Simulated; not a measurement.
# O5TeBe, B3LYP: a self-consistent calculation at fixed positions

Program: an electronic-structure code (development build), plane waves with its own PAW datasets. The system is an isolated atom, molecule or cluster in a periodic box.

## Input

Lengths are in Å, energies in eV and positions fractional. Keys for the starting density, mixing and convergence are left out.

```yaml
crystal:
  lattice:
    - [9.592845, 0.0, 0.0]
    - [0.0, 10.710433, 0.0]
    - [0.0, 0.0, 11.683722]
  atoms:
    - { symbol: O, position: [0.623700154, 0.463296785, 0.478883957] }
    - { symbol: Te, position: [0.443066739, 0.497251316, 0.437334776] }
    - { symbol: O, position: [0.376299846, 0.421188999, 0.574976719] }
    - { symbol: O, position: [0.505857375, 0.583340539, 0.308958578] }
    - { symbol: O, position: [0.453484129, 0.662965452, 0.528047502] }
    - { symbol: O, position: [0.424103455, 0.337034548, 0.356319952] }
    - { symbol: Be, position: [0.421538875, 0.43630375, 0.691041422] }
kpoints:
  mp_grid: { grid: [1, 1, 1], shift: [0, 0, 0] }
magnetization:
  spin_polarized: false
scf:
  occupations: { method: gaussian, width: 0.0162 }
hamiltonian:
  pseudopotentials: { kind: paw }
  xc: b3lyp
basis:
  ecutwfc: 420
```

## Result

- Free energy: -9918.0233 eV per cell, -1416.8605 eV per atom (its zero depends on the PAW datasets)
- Valence electrons: 48
- k-points at the start of the run: 1
- Spin: not polarised

Electrons near each atom are the smooth valence density's integral over a sphere (radii in Å: O 0.95, Te 1.40, Be 1.31). The spheres may overlap, only waves up to 11 Å⁻¹ are summed, and the values aren't ionic charges.

| Atom | Electrons |
|---|---|
| O 1 | 5.56 |
| Te 2 | 15.04 |
| O 3 | 5.84 |
| O 4 | 5.51 |
| O 5 | 5.37 |
| O 6 | 5.43 |
| Be 7 | 2.48 |

Long-wave Fourier components of the smooth valence density, as its integral over the cell times exp(-iG·r), in electrons:

| h k l | d, Å | Re | Im |
|---|---|---|---|
| 0 0 1 | 11.684 | -37.7 | -12.1 |
| 0 1 0 | 10.710 | -38.4 | -1.93 |
| 1 0 0 | 9.593 | -40.3 | -9.83 |
| 0 1 1 | 7.895 | 29.8 | 10.9 |
| 0 1 -1 | 7.895 | 31.3 | -8.14 |
| 1 0 1 | 7.414 | 30.7 | 19.0 |
| 1 0 -1 | 7.414 | 31.8 | -3.95 |
| 1 1 0 | 7.146 | 29.8 | 7.05 |
| 1 -1 0 | 7.146 | 34.3 | 6.68 |
| 1 1 1 | 6.096 | -23.5 | -13.5 |
| 1 1 -1 | 6.096 | -24.7 | 2.83 |
| 1 -1 1 | 6.096 | -26.8 | -15.4 |
| 1 -1 -1 | 6.096 | -25.5 | 4.98 |
| 0 0 2 | 5.842 | 17.4 | 12.4 |

This state isn't known to be the ground state.
